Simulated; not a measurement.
# Cl8Th2, r2SCANh: a self-consistent calculation at fixed positions

Program: an electronic-structure code (development build), plane waves with its own PAW datasets. The cell is a known structure type with other elements put in, then strained and with its atoms displaced. It was generated, and needn't be a real material.

## Input

Lengths are in Å, energies in eV and positions fractional. Keys for the starting density, mixing and convergence are left out.

```yaml
crystal:
  lattice:
    - [0.042856, 6.955239, -0.016755]
    - [4.972363, 0.029843, -0.047949]
    - [2.582451, 3.510752, -7.716474]
  atoms:
    - { symbol: Cl, position: [0.159401, 0.950411, 0.199864] }
    - { symbol: Cl, position: [0.884418, 0.109423, 0.762471] }
    - { symbol: Cl, position: [0.335107, 0.281711, 0.420807] }
    - { symbol: Cl, position: [0.87771, 0.354979, 0.366912] }
    - { symbol: Cl, position: [0.710446, 0.714279, 0.65196] }
    - { symbol: Cl, position: [0.196087, 0.682504, 0.602377] }
    - { symbol: Th, position: [0.325334, 0.179021, 0.782688] }
    - { symbol: Th, position: [0.659785, 0.898047, 0.192088] }
    - { symbol: Cl, position: [0.47856, 0.418058, 0.009951] }
    - { symbol: Cl, position: [0.995257, 0.468223, 0.002899] }
kpoints:
  mp_grid: { grid: [2, 2, 1], shift: [0, 0, 0] }
magnetization:
  spin_polarized: false
scf:
  occupations: { method: fermi_dirac, width: 0.0249 }
hamiltonian:
  pseudopotentials: { kind: paw }
  xc: r2scanh
basis:
  ecutwfc: 500
```

## Result

The hybrid ran on the mesh above. Its free energy and density were then corrected to a 3×4×3 mesh, by adding the change that an r2SCAN run showed between the two meshes.

- Free energy: -35168.1058 eV per cell, -3516.8106 eV per atom (its zero depends on the PAW datasets)
- Valence electrons: 80
- k-points at the start of the run: 4
- Spin: not polarised

Electrons near each atom are the smooth valence density's integral over a sphere (radii in Å: Cl 1.28, Th 1.40). The spheres may overlap, only waves up to 11 Å⁻¹ are summed, and the values aren't ionic charges.

| Atom | Electrons |
|---|---|
| Cl 1 | 6.16 |
| Cl 2 | 6.14 |
| Cl 3 | 6.17 |
| Cl 4 | 6.13 |
| Cl 5 | 6.13 |
| Cl 6 | 6.19 |
| Th 7 | 8.12 |
| Th 8 | 8.06 |
| Cl 9 | 6.21 |
| Cl 10 | 6.21 |

Long-wave Fourier components of the smooth valence density, as its integral over the cell times exp(-iG·r), in electrons:

| h k l | d, Å | Re | Im |
|---|---|---|---|
| 0 0 1 | 7.683 | 1.69 | 1.50 |
| 1 0 1 | 6.347 | 2.48 | 2.29 |
| 1 0 0 | 6.325 | 1.32 | -2.89 |
| 0 1 1 | 4.757 | 1.87 | -4.82 |
| 0 1 0 | 4.703 | -0.32 | -7.05 |
| 1 0 2 | 4.133 | 0.46 | -3.09 |
| 1 0 -1 | 4.115 | -3.06 | 1.24 |
| 1 1 1 | 4.068 | -3.32 | 0.99 |
| 1 -1 0 | 4.021 | 5.45 | -0.13 |
| 0 0 2 | 3.841 | -6.36 | -4.48 |
| 1 1 2 | 3.623 | 3.26 | 3.80 |
| 0 1 2 | 3.602 | -0.25 | -5.71 |
| 1 -1 -1 | 3.582 | 1.79 | -4.89 |
| 1 1 0 | 3.568 | -6.09 | 0.56 |

This state isn't known to be the ground state.
